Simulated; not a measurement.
# O2S2Sc2Cu2, a composed functional: a self-consistent calculation at fixed positions

Program: an electronic-structure code (development build), plane waves with its own PAW datasets. The cell is a known structure type with other elements put in, at an estimated volume. It was generated, and needn't be a real material.

## Input

Lengths are in Å, energies in eV and positions fractional. Keys for the starting density, mixing and convergence are left out.

```yaml
crystal:
  lattice:
    - [3.704128, 0.0, 0.0]
    - [0.0, 3.704128, 0.0]
    - [0.0, 0.0, 7.930718]
  atoms:
    - { symbol: O, position: [0.75, 0.25, 0.0] }
    - { symbol: O, position: [0.25, 0.75, 0.0] }
    - { symbol: S, position: [0.25, 0.25, 0.6678] }
    - { symbol: S, position: [0.75, 0.75, 0.3322] }
    - { symbol: Sc, position: [0.25, 0.25, 0.14671] }
    - { symbol: Sc, position: [0.75, 0.75, 0.85329] }
    - { symbol: Cu, position: [0.75, 0.25, 0.5] }
    - { symbol: Cu, position: [0.25, 0.75, 0.5] }
kpoints:
  mp_grid: { grid: [5, 5, 3], shift: [0.5, 0.5, 0.5] }
magnetization:
  spin_polarized: false
scf:
  occupations: { method: gaussian, width: 0.1387 }
  lower_state_search: "off"
hamiltonian:
  pseudopotentials: { kind: paw }
  xc: { exchange: r2scan, correlation: pbe }
basis:
  ecutwfc: 500
```

## Result

- Free energy: -20502.3227 eV per cell, -2562.7903 eV per atom (its zero depends on the PAW datasets)
- Energy extrapolated to zero smearing: -20502.3227 eV per cell
- Valence electrons: 84
- k-points at the start of the run: 12
- Spin: not polarised

Electrons near each atom are the smooth valence density's integral over a sphere (radii in Å: O 0.95, S 1.32, Sc 1.40, Cu 1.40). The spheres may overlap, only waves up to 11 Å⁻¹ are summed, and the values aren't ionic charges.

| Atom | Electrons |
|---|---|
| O 1 | 5.75 |
| O 2 | 5.75 |
| S 3 | 5.63 |
| S 4 | 5.63 |
| Sc 5 | 9.47 |
| Sc 6 | 9.47 |
| Cu 7 | 19.17 |
| Cu 8 | 19.17 |

Long-wave Fourier components of the smooth valence density, as its integral over the cell times exp(-iG·r), in electrons:

| h k l | d, Å | Re | Im |
|---|---|---|---|
| 0 0 1 | 7.931 | -18.0 | 0.00 |
| 0 0 2 | 3.965 | 34.9 | 0.00 |
| 0 1 1 | 3.356 | -5.22 | 0.00 |
| 0 1 -1 | 3.356 | 5.22 | 0.00 |
| 1 0 1 | 3.356 | -5.22 | 0.00 |
| 1 0 -1 | 3.356 | 5.22 | 0.00 |
| 0 1 2 | 2.707 | -14.7 | 0.00 |
| 0 1 -2 | 2.707 | 14.7 | 0.00 |
| 1 0 2 | 2.707 | -14.7 | 0.00 |
| 1 0 -2 | 2.707 | 14.7 | 0.00 |
| 0 0 3 | 2.644 | -25.4 | 0.00 |
| 1 1 0 | 2.619 | 20.6 | 0.00 |
| 1 -1 0 | 2.619 | -20.6 | 0.00 |
| 1 1 1 | 2.487 | -23.2 | 0.00 |

This state isn't known to be the ground state.
